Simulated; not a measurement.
# As2Au2Ca2, PBE: a self-consistent calculation at fixed positions

Program: an electronic-structure code (development build), plane waves with its own PAW datasets. The cell is a known structure type with other elements put in, then strained and with its atoms displaced. It was generated, and needn't be a real material.

## Input

Lengths are in Å, energies in eV and positions fractional. Keys for the starting density, mixing and convergence are left out.

```yaml
crystal:
  lattice:
    - [4.556299, -0.028292, -0.036069]
    - [-2.302652, 3.81926, -0.079068]
    - [-0.066869, -0.207873, 8.311006]
  atoms:
    - { symbol: As, position: [0.282823, 0.643543, 0.717796] }
    - { symbol: As, position: [0.616159, 0.265111, 0.265902] }
    - { symbol: Au, position: [0.32558, 0.662253, 0.274834] }
    - { symbol: Au, position: [0.658847, 0.311301, 0.746595] }
    - { symbol: Ca, position: [0.999056, 0.982043, 0.977428] }
    - { symbol: Ca, position: [0.921428, 0.913251, 0.508695] }
kpoints:
  mp_grid: { grid: [5, 5, 2], shift: [0.0, 0.5, 0.5] }
magnetization:
  spin_polarized: false
scf:
  occupations: { method: fermi_dirac }
  lower_state_search: "off"
hamiltonian:
  pseudopotentials: { kind: paw }
  xc: pbe
basis:
  ecutwfc: 420
```

## Result

- Free energy: -39649.1876 eV per cell, -6608.1979 eV per atom (its zero depends on the PAW datasets)
- Energy extrapolated to zero smearing: -39649.1687 eV per cell
- Valence electrons: 88
- k-points at the start of the run: 25
- Spin: not polarised

Electrons near each atom are the smooth valence density's integral over a sphere (radii in Å: As 1.40, Au 1.40, Ca 1.40). The spheres may overlap, only waves up to 11 Å⁻¹ are summed, and the values aren't ionic charges.

| Atom | Electrons |
|---|---|
| As 1 | 14.19 |
| As 2 | 14.21 |
| Au 3 | 17.98 |
| Au 4 | 17.97 |
| Ca 5 | 8.32 |
| Ca 6 | 8.43 |

Long-wave Fourier components of the smooth valence density, as the integral over the cell of the density times exp(-iG·r), in electrons:

| h k l | d, Å | Re | Im |
|---|---|---|---|
| 0 0 1 | 8.302 | -7.50 | 1.72 |
| 0 0 2 | 4.151 | -37.5 | 2.75 |
| 1 -1 0 | 3.931 | -16.5 | -1.00 |
| 1 0 0 | 3.885 | -12.6 | -1.09 |
| 0 1 0 | 3.801 | -8.57 | 0.74 |
| 1 0 -1 | 3.574 | 8.09 | -5.99 |
| 1 -1 1 | 3.569 | 8.22 | -2.75 |
| 1 -1 -1 | 3.536 | -1.77 | -2.70 |
| 0 1 -1 | 3.524 | -0.18 | -2.12 |
| 1 0 1 | 3.466 | -1.87 | 6.06 |
| 0 1 1 | 3.392 | 6.86 | -7.24 |
| 1 0 -2 | 2.895 | 31.3 | 6.04 |
| 0 1 -2 | 2.877 | 24.3 | 5.53 |
| 1 -1 2 | 2.871 | 35.1 | 0.74 |

This state isn't known to be the ground state.
